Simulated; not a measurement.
# VAs2, PBE0: a self-consistent calculation at fixed positions

Program: an electronic-structure code (development build), plane waves with its own PAW datasets. The cell is a known structure type with other elements put in, at an estimated volume. It was generated, and needn't be a real material.

## Input

Lengths are in Å, energies in eV and positions fractional. Keys for the starting density, mixing and convergence are left out.

```yaml
crystal:
  lattice:
    - [3.105008, 1.903432, 0.0]
    - [3.105008, -1.903432, 0.0]
    - [-0.003058, 0.0, -4.378713]
  atoms:
    - { symbol: V, position: [0.0, 0.0, 0.0] }
    - { symbol: As, position: [0.6879, 0.6879, 0.7111] }
    - { symbol: As, position: [0.3121, 0.3121, 0.2889] }
kpoints:
  mp_grid: { grid: [3, 3, 3], shift: [0, 0, 0] }
magnetization:
  spin_polarized: false
scf:
  occupations: { method: fermi_dirac }
hamiltonian:
  pseudopotentials: { kind: paw }
  xc: pbe0
basis:
  ecutwfc: 420
```

## Result

The hybrid ran on the mesh above. Its free energy and density were then corrected to a 6×6×4 mesh, by adding the change that a PBE run showed between the two meshes.

- Free energy: -12624.1797 eV per cell, -4208.0599 eV per atom (its zero depends on the PAW datasets)
- Valence electrons: 43
- k-points at the start of the run: 10
- Spin: not polarised

Electrons near each atom are the smooth valence density's integral over a sphere (radii in Å: V 1.40, As 1.40). The spheres may overlap, only waves up to 11 Å⁻¹ are summed, and the values aren't ionic charges.

| Atom | Electrons |
|---|---|
| V 1 | 12.42 |
| As 2 | 14.23 |
| As 3 | 14.23 |

Long-wave Fourier components of the smooth valence density, as its integral over the cell times exp(-iG·r), in electrons:

| h k l | d, Å | Re | Im |
|---|---|---|---|
| 0 0 1 | 4.379 | 4.43 | 0.00 |
| 1 0 0 | 3.246 | 0.72 | 0.00 |
| 0 1 0 | 3.246 | 0.72 | 0.00 |
| 1 1 0 | 3.105 | -6.11 | 0.00 |
| 1 0 -1 | 2.608 | 25.4 | 0.00 |
| 0 1 -1 | 2.608 | 25.4 | 0.00 |
| 1 0 1 | 2.607 | -7.28 | 0.00 |
| 0 1 1 | 2.607 | -7.28 | 0.00 |
| 1 1 -1 | 2.534 | -1.85 | 0.00 |
| 1 1 1 | 2.532 | 22.2 | 0.00 |
| 0 0 2 | 2.189 | -7.67 | 0.00 |
| 1 -1 0 | 1.903 | 18.9 | 0.00 |
| 2 1 0 | 1.819 | 16.8 | 0.00 |
| 1 2 0 | 1.819 | 16.8 | 0.00 |

This state isn't known to be the ground state.
